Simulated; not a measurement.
# Ce3S, a composed functional: a self-consistent calculation at fixed positions

Program: an electronic-structure code (development build), plane waves with its own PAW datasets. The cell is a known structure type with other elements put in, at an estimated volume. It was generated, and needn't be a real material.

## Input

Lengths are in Å, energies in eV and positions fractional. Keys for the starting density, mixing and convergence are left out.

```yaml
crystal:
  lattice:
    - [4.860089, 0.0, 0.0]
    - [0.0, 4.860089, 0.0]
    - [0.0, 0.0, 4.860089]
  atoms:
    - { symbol: Ce, position: [0.0, 0.5, 0.5] }
    - { symbol: Ce, position: [0.5, 0.0, 0.5] }
    - { symbol: Ce, position: [0.5, 0.5, 0.0] }
    - { symbol: S, position: [0.0, 0.0, 0.0] }
kpoints:
  mp_grid: { grid: [4, 4, 4], shift: [0.5, 0.5, 0.5] }
magnetization:
  spin_polarized: false
scf:
  occupations: { method: fermi_dirac, width: 0.0185 }
  lower_state_search: standard
hamiltonian:
  pseudopotentials: { kind: paw }
  xc: { exchange: r2scan, correlation: pbe }
basis:
  ecutwfc: 500
```

## Result

- Free energy: -20674.0925 eV per cell, -5168.5231 eV per atom (its zero depends on the PAW datasets)
- Energy extrapolated to zero smearing: -20674.0833 eV per cell
- Valence electrons: 42
- k-points at the start of the run: 4
- Spin: not polarised

Electrons near each atom are the smooth valence density's integral over a sphere (radii in Å: Ce 1.40, S 1.32). The spheres may overlap, only waves up to 11 Å⁻¹ are summed, and the values aren't ionic charges.

| Atom | Electrons |
|---|---|
| Ce 1 | 9.45 |
| Ce 2 | 9.45 |
| Ce 3 | 9.45 |
| S 4 | 5.17 |

Long-wave Fourier components of the smooth valence density, as its integral over the cell times exp(-iG·r), in electrons:

| h k l | d, Å | Re | Im |
|---|---|---|---|
| 0 0 1 | 4.860 | -3.75 | 0.00 |
| 0 1 0 | 4.860 | -3.75 | 0.00 |
| 1 0 0 | 4.860 | -3.75 | 0.00 |
| 0 1 1 | 3.437 | -2.20 | 0.00 |
| 0 1 -1 | 3.437 | -2.20 | 0.00 |
| 1 0 1 | 3.437 | -2.20 | 0.00 |
| 1 0 -1 | 3.437 | -2.20 | 0.00 |
| 1 1 0 | 3.437 | -2.20 | 0.00 |
| 1 -1 0 | 3.437 | -2.20 | 0.00 |
| 1 1 1 | 2.806 | 14.3 | 0.00 |
| 1 1 -1 | 2.806 | 14.3 | 0.00 |
| 1 -1 1 | 2.806 | 14.3 | 0.00 |
| 1 -1 -1 | 2.806 | 14.3 | 0.00 |
| 0 0 2 | 2.430 | 10.2 | 0.00 |

This state isn't known to be the ground state.
